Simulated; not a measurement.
# LiO4, PBE: a self-consistent calculation at fixed positions

Program: an electronic-structure code (development build), plane waves with its own PAW datasets. The system is an isolated atom, molecule or cluster in a periodic box.

## Input

Lengths are in Å, energies in eV and positions fractional. Keys for the starting density, mixing and convergence are left out.

```yaml
crystal:
  lattice:
    - [12.255525, 0.0, 0.0]
    - [0.0, 12.428202, 0.0]
    - [0.0, 0.0, 12.370821]
  atoms:
    - { symbol: Li, position: [0.478438484, 0.483932585, 0.491632784] }
    - { symbol: O, position: [0.414571332, 0.39491753, 0.39674932] }
    - { symbol: O, position: [0.471071826, 0.60508247, 0.427881672] }
    - { symbol: O, position: [0.59951821, 0.444406761, 0.520825491] }
    - { symbol: O, position: [0.40048179, 0.485123815, 0.60325068] }
kpoints:
  mp_grid: { grid: [1, 1, 1], shift: [0.0, 0.0, 0.0] }
magnetization:
  spin_polarized: false
scf:
  occupations: { method: cold, width: 0.0394 }
  lower_state_search: "off"
hamiltonian:
  pseudopotentials: { kind: paw }
  xc: pbe
basis:
  ecutwfc: 420
```

## Result

- Free energy: -2452.3346 eV per cell, -490.4669 eV per atom (its zero depends on the PAW datasets)
- Energy extrapolated to zero smearing: -2452.3172 eV per cell
- Valence electrons: 27
- k-points at the start of the run: 1
- Spin: not polarised

Electrons near each atom are the smooth valence density's integral over a sphere (radii in Å: Li 1.40, O 0.95). The spheres may overlap, only waves up to 11 Å⁻¹ are summed, and the values aren't ionic charges.

| Atom | Electrons |
|---|---|
| Li 1 | 6.26 |
| O 2 | 5.09 |
| O 3 | 5.11 |
| O 4 | 5.14 |
| O 5 | 5.12 |

Long-wave Fourier components of the smooth valence density, as its integral over the cell times exp(-iG·r), in electrons:

| h k l | d, Å | Re | Im |
|---|---|---|---|
| 0 1 0 | 12.428 | -23.5 | -2.85 |
| 0 0 1 | 12.371 | -23.3 | -1.95 |
| 1 0 0 | 12.255 | -23.1 | -4.46 |
| 0 1 1 | 8.768 | 20.3 | 2.99 |
| 0 1 -1 | 8.768 | 20.3 | 1.60 |
| 1 1 0 | 8.726 | 19.7 | 5.56 |
| 1 -1 0 | 8.726 | 20.4 | 1.84 |
| 1 0 1 | 8.706 | 19.4 | 5.16 |
| 1 0 -1 | 8.706 | 20.7 | 0.79 |
| 1 1 1 | 7.131 | -17.4 | -4.16 |
| 1 1 -1 | 7.131 | -17.4 | -3.59 |
| 1 -1 1 | 7.131 | -17.1 | -2.77 |
| 1 -1 -1 | 7.131 | -17.7 | 0.85 |
| 0 2 0 | 6.214 | 14.9 | 5.11 |

This state isn't known to be the ground state.
